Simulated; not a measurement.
# Sm2V2Sb4, PBE: a self-consistent calculation at fixed positions

Program: an electronic-structure code (development build), plane waves with its own PAW datasets. The cell is a known structure type with other elements put in, at an estimated volume. It was generated, and needn't be a real material.

## Input

Lengths are in Å, energies in eV and positions fractional. Keys for the starting density, mixing and convergence are left out.

```yaml
crystal:
  lattice:
    - [4.18903763, 0.0, 0.0]
    - [2.09451881, -10.73971369, 0.0]
    - [0.0, 0.0, -4.21159349]
  atoms:
    - { symbol: Sm, position: [0.13863, 0.72274, 0.75], spin: 3.0 }
    - { symbol: Sm, position: [0.86137, 0.27726, 0.25], spin: -3.0 }
    - { symbol: V, position: [0.1538, 0.0, 0.0], spin: 3.32 }
    - { symbol: V, position: [0.8462, 0.0, 0.5], spin: -3.32 }
    - { symbol: Sb, position: [0.40698, 0.18604, 0.75] }
    - { symbol: Sb, position: [0.59302, 0.81396, 0.25] }
    - { symbol: Sb, position: [0.75016, 0.49968, 0.75] }
    - { symbol: Sb, position: [0.24984, 0.50032, 0.25] }
kpoints:
  mp_grid: { grid: [5, 2, 4], shift: [0.0, 0.0, 0.0] }
magnetization:
  spin_polarized: true
scf:
  occupations: { method: fermi_dirac, width: 0.012 }
  lower_state_search: "off"
hamiltonian:
  pseudopotentials: { kind: paw }
  xc: pbe
basis:
  ecutwfc: 420
```

## Result

- Free energy: -48252.7489 eV per cell, -6031.5936 eV per atom (its zero depends on the PAW datasets)
- Valence electrons: 118
- Spin: collinear
- Total spin moment of the cell: about 0.0 μB

Electrons near each atom are the smooth valence density's integral over a sphere (radii in Å: Sm 1.40, V 1.40, Sb 1.40). The spheres may overlap, only waves up to 11 Å⁻¹ are summed, and the values aren't ionic charges. The spin moments are the program's own, from other spheres that don't overlap.

| Atom | Electrons | Spin moment, μB |
|---|---|---|
| Sm 1 | 13.86 | 5.53 |
| Sm 2 | 13.86 | -5.53 |
| V 3 | 12.16 | 1.23 |
| V 4 | 12.16 | -1.23 |
| Sb 5 | 13.29 | 0.01 |
| Sb 6 | 13.29 | -0.01 |
| Sb 7 | 13.23 | 0.00 |
| Sb 8 | 13.23 | 0.00 |

Long-wave Fourier components of the smooth valence density, as its integral over the cell times exp(-iG·r), in electrons:

| h k l | d, Å | Re | Im |
|---|---|---|---|
| 0 1 0 | 10.740 | 2.44 | 0.00 |
| 0 2 0 | 5.370 | 5.60 | 0.00 |
| 1 0 0 | 4.112 | 7.43 | 0.00 |
| 1 1 0 | 4.112 | 7.43 | 0.00 |
| 0 1 1 | 3.921 | -1.53 | 0.01 |
| 0 1 -1 | 3.921 | 1.53 | 0.01 |
| 1 -1 0 | 3.616 | -3.24 | 0.00 |
| 1 2 0 | 3.616 | -3.24 | 0.00 |
| 0 3 0 | 3.580 | -10.4 | 0.00 |
| 0 2 1 | 3.314 | 20.2 | 0.00 |
| 0 2 -1 | 3.314 | -20.2 | 0.00 |
| 1 -2 0 | 2.999 | 21.0 | 0.00 |
| 1 3 0 | 2.999 | 21.0 | 0.00 |
| 1 0 1 | 2.942 | 5.21 | -13.6 |

This state isn't known to be the ground state. An open f shell has many self-consistent states, and a run often ends in a higher one.
